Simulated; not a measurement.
# HgCl2, a composed functional: a self-consistent calculation at fixed positions

Program: an electronic-structure code (development build), plane waves with its own PAW datasets. The cell is a known structure type with other elements put in, at an estimated volume, with no exact symmetry. It was generated, and needn't be a real material.

## Input

Lengths are in Å, energies in eV and positions fractional. Keys for the starting density, mixing and convergence are left out.

```yaml
crystal:
  lattice:
    - [3.8937744, -0.09993669, 0.07136209]
    - [-2.03343445, 3.49047063, -0.08964218]
    - [0.17135547, -2.39290306, 6.44599838]
  atoms:
    - { symbol: Hg, position: [0.931352, 0.962026, 0.009412] }
    - { symbol: Cl, position: [0.199515, 0.435891, 0.690405] }
    - { symbol: Cl, position: [0.660761, 0.473588, 0.274339] }
kpoints:
  mp_grid: { grid: [6, 6, 3], shift: [0.0, 0.0, 0.0] }
magnetization:
  spin_polarized: false
scf:
  occupations: { method: tetrahedron }
  lower_state_search: "off"
hamiltonian:
  pseudopotentials: { kind: paw }
  xc: { exchange: slater, correlation: pbe }
basis:
  ecutwfc: 420
```

## Result

- Free energy: -15480.0849 eV per cell, -5160.0283 eV per atom (its zero depends on the PAW datasets)
- Valence electrons: 34
- k-points at the start of the run: 56
- Spin: not polarised

Electrons near each atom are the smooth valence density's integral over a sphere (radii in Å: Hg 1.40, Cl 1.28). The spheres may overlap, only waves up to 11 Å⁻¹ are summed, and the values aren't ionic charges.

| Atom | Electrons |
|---|---|
| Hg 1 | 18.24 |
| Cl 2 | 5.95 |
| Cl 3 | 5.98 |

Long-wave Fourier components of the smooth valence density, as the integral over the cell of the density times exp(-iG·r), in electrons:

| h k l | d, Å | Re | Im |
|---|---|---|---|
| 0 0 1 | 6.405 | 14.5 | -1.33 |
| 0 1 -1 | 3.400 | 14.1 | 4.20 |
| 1 -1 0 | 3.377 | 15.1 | 2.89 |
| 1 -1 1 | 3.303 | 5.78 | -0.26 |
| 1 0 0 | 3.274 | 11.2 | 5.13 |
| 0 1 0 | 3.205 | 5.61 | 1.01 |
| 0 0 2 | 3.202 | 6.61 | -3.02 |
| 1 0 -1 | 3.118 | 4.99 | 3.90 |
| 0 1 -2 | 2.835 | 16.8 | 4.51 |
| 1 -1 -1 | 2.748 | 16.4 | 3.11 |
| 1 0 1 | 2.748 | 15.8 | 7.26 |
| 1 -1 2 | 2.632 | 12.4 | 1.35 |
| 0 1 1 | 2.524 | 12.1 | 2.57 |
| 1 0 -2 | 2.491 | 11.7 | 6.07 |

This state isn't known to be the ground state.
